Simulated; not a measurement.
# N8Be4Si4, PBE: a self-consistent calculation at fixed positions

Program: an electronic-structure code (development build), plane waves with its own PAW datasets. The cell is disordered. It was generated, and needn't be a real material.

## Input

Lengths are in Å, energies in eV and positions fractional. Keys for the starting density, mixing and convergence are left out.

```yaml
crystal:
  lattice:
    - [4.964412, -0.016572, -0.86053]
    - [1.52334, 5.511828, 1.273674]
    - [-0.114056, -0.22973, 5.000791]
  atoms:
    - { symbol: "N", position: [0.726658, 0.99305, 0.127557] }
    - { symbol: "N", position: [0.104624, 0.683392, 0.587525] }
    - { symbol: "N", position: [0.728792, 0.157958, 0.403604] }
    - { symbol: "N", position: [0.050584, 0.041846, 0.320319] }
    - { symbol: Be, position: [0.590559, 0.691152, 0.856887] }
    - { symbol: Be, position: [0.571706, 0.494702, 0.2526] }
    - { symbol: Be, position: [0.770293, 0.312242, 0.994541] }
    - { symbol: Be, position: [0.89641, 0.431629, 0.623565] }
    - { symbol: "N", position: [0.290998, 0.438252, 0.94719] }
    - { symbol: "N", position: [0.839825, 0.678816, 0.284992] }
    - { symbol: "N", position: [0.933157, 0.893149, 0.767212] }
    - { symbol: "N", position: [0.441486, 0.497298, 0.59704] }
    - { symbol: Si, position: [0.519056, 0.87424, 0.413717] }
    - { symbol: Si, position: [0.177855, 0.113439, 0.948795] }
    - { symbol: Si, position: [0.522958, 0.129659, 0.715566] }
    - { symbol: Si, position: [0.170146, 0.735471, 0.16651] }
kpoints:
  mp_grid: { grid: [4, 3, 4], shift: [0.5, 0.5, 0.5] }
magnetization:
  spin_polarized: false
scf:
  occupations: { method: fermi_dirac }
  lower_state_search: "off"
hamiltonian:
  pseudopotentials: { kind: paw }
  xc: pbe
basis:
  ecutwfc: 420
```

## Result

- Free energy: -5961.5340 eV per cell, -372.5959 eV per atom (its zero depends on the PAW datasets)
- Energy extrapolated to zero smearing: -5961.4487 eV per cell
- Valence electrons: 64
- k-points at the start of the run: 24
- Spin: not polarised

Electrons near each atom are the smooth valence density's integral over a sphere (radii in Å: N 1.02, Be 1.31, Si 1.40). The spheres may overlap, only waves up to 11 Å⁻¹ are summed, and the values aren't ionic charges.

| Atom | Electrons |
|---|---|
| N 1 | 4.87 |
| N 2 | 4.66 |
| N 3 | 4.81 |
| N 4 | 4.76 |
| Be 5 | 2.11 |
| Be 6 | 2.91 |
| Be 7 | 2.52 |
| Be 8 | 2.22 |
| N 9 | 4.65 |
| N 10 | 4.93 |
| N 11 | 4.74 |
| N 12 | 4.78 |
| Si 13 | 4.09 |
| Si 14 | 4.00 |
| Si 15 | 4.09 |
| Si 16 | 4.25 |

Long-wave Fourier components of the smooth valence density, as the integral over the cell of the density times exp(-iG·r), in electrons:

| h k l | d, Å | Re | Im |
|---|---|---|---|
| 0 1 0 | 5.582 | 4.27 | 4.53 |
| 0 0 1 | 4.794 | -3.75 | -2.65 |
| 1 0 0 | 4.778 | 3.68 | 3.58 |
| 1 1 0 | 4.202 | 7.25 | 14.3 |
| 0 1 1 | 4.108 | 1.79 | -8.54 |
| 1 0 -1 | 3.877 | -7.11 | -0.28 |
| 0 1 -1 | 3.298 | 0.91 | 2.90 |
| 1 -1 0 | 3.242 | 5.63 | 2.14 |
| 1 1 -1 | 3.232 | -0.69 | -0.98 |
| 1 -1 -1 | 3.139 | 3.25 | 2.08 |
| 1 1 1 | 3.092 | -8.81 | 1.72 |
| 1 0 1 | 3.042 | 6.07 | -3.58 |
| 0 2 0 | 2.791 | 6.01 | -3.99 |
| 1 2 0 | 2.735 | -0.98 | -3.98 |

This state isn't known to be the ground state.
